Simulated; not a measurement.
# Ba4W2Ni2O11, r2SCAN: a self-consistent calculation at fixed positions

Program: an electronic-structure code (development build), plane waves with its own PAW datasets. The cell is a crystal's, with a point defect. It was generated, and needn't be a real material.

## Input

Lengths are in Å, energies in eV and positions fractional. Keys for the starting density, mixing and convergence are left out.

```yaml
crystal:
  lattice:
    - [-4.050358, 8.124937, 4.08453]
    - [4.101356, 0.010712, 4.114104]
    - [4.117505, 4.098761, -0.005438]
  atoms:
    - { symbol: Ba, position: [0.121759, 0.408701, 0.23326] }
    - { symbol: Ba, position: [0.643204, 0.905228, 0.259984] }
    - { symbol: Ba, position: [0.36626, 0.094362, 0.788375] }
    - { symbol: Ba, position: [0.893525, 0.629975, 0.751581] }
    - { symbol: W, position: [0.996972, 0.000823, 0.995493], spin: 1.0 }
    - { symbol: W, position: [0.49845, 0.481052, 0.985651], spin: 1.0 }
    - { symbol: Ni, position: [0.234477, 0.793748, 0.451026], spin: 2.0 }
    - { symbol: Ni, position: [0.741863, 0.271109, 0.50771], spin: 2.0 }
    - { symbol: O, position: [0.356787, 0.632963, 0.277188] }
    - { symbol: O, position: [0.865661, 0.11231, 0.253863] }
    - { symbol: O, position: [0.132986, 0.836012, 0.238479] }
    - { symbol: O, position: [0.618617, 0.381108, 0.257014] }
    - { symbol: O, position: [0.128407, 0.915297, 0.725465] }
    - { symbol: O, position: [0.630203, 0.385738, 0.716487] }
    - { symbol: O, position: [0.899041, 0.127223, 0.728169] }
    - { symbol: O, position: [0.123536, 0.337628, 0.748773] }
    - { symbol: O, position: [0.616559, 0.826232, 0.757865] }
    - { symbol: O, position: [0.378858, 0.11089, 0.264734] }
    - { symbol: O, position: [0.86883, 0.662226, 0.232375] }
kpoints:
  mp_grid: { grid: [2, 4, 4], shift: [0.5, 0.5, 0.0] }
magnetization:
  spin_polarized: true
scf:
  occupations: { method: fermi_dirac }
hamiltonian:
  pseudopotentials: { kind: paw }
  xc: r2scan
total_charge: 1
basis:
  ecutwfc: 500
```

## Result

- Free energy: -62622.3654 eV per cell, -3295.9140 eV per atom (its zero depends on the PAW datasets)
- Energy extrapolated to zero smearing: -62622.3574 eV per cell
- Valence electrons: 169
- k-points at the start of the run: 16
- Spin: collinear
- Total spin moment of the cell: about 3.0 μB

Electrons near each atom are the smooth valence density's integral over a sphere (radii in Å: Ba 1.40, W 1.40, Ni 1.38, O 0.95). The spheres may overlap, only waves up to 11 Å⁻¹ are summed, and the values aren't ionic charges. The spin moments are the program's own, from other spheres that don't overlap.

| Atom | Electrons | Spin moment, μB |
|---|---|---|
| Ba 1 | 7.39 | -0.01 |
| Ba 2 | 7.40 | 0.00 |
| Ba 3 | 7.38 | -0.01 |
| Ba 4 | 7.36 | 0.00 |
| W 5 | 13.04 | 0.01 |
| W 6 | 12.41 | -0.19 |
| Ni 7 | 18.21 | 1.47 |
| Ni 8 | 17.65 | 1.55 |
| O 9 | 5.61 | 0.06 |
| O 10 | 5.69 | 0.03 |
| O 11 | 5.82 | 0.07 |
| O 12 | 5.62 | -0.05 |
| O 13 | 5.72 | 0.04 |
| O 14 | 5.73 | 0.06 |
| O 15 | 5.74 | 0.04 |
| O 16 | 5.72 | 0.03 |
| O 17 | 5.69 | 0.05 |
| O 18 | 5.68 | 0.07 |
| O 19 | 5.75 | 0.06 |

Long-wave Fourier components of the smooth valence density, as its integral over the cell times exp(-iG·r), in electrons:

| h k l | d, Å | Re | Im |
|---|---|---|---|
| 1 0 0 | 9.401 | 6.92 | 2.85 |
| 0 1 0 | 4.956 | 7.82 | -2.42 |
| 0 1 1 | 4.955 | 9.95 | 2.64 |
| 1 0 1 | 4.943 | -7.34 | 1.84 |
| 0 0 1 | 4.748 | -11.7 | -8.65 |
| 1 1 1 | 4.740 | -3.98 | -2.73 |
| 1 -1 0 | 4.723 | -9.21 | -14.7 |
| 2 0 0 | 4.701 | -11.4 | -9.88 |
| 1 1 0 | 4.109 | 43.4 | -3.60 |
| 1 -1 -1 | 4.096 | 41.8 | -4.46 |
| 2 0 1 | 4.078 | 51.7 | 16.1 |
| 1 0 -1 | 3.769 | 7.35 | -5.15 |
| 2 1 1 | 3.755 | -7.82 | 2.56 |
| 2 -1 0 | 3.738 | -5.57 | 8.84 |

This state isn't known to be the ground state.
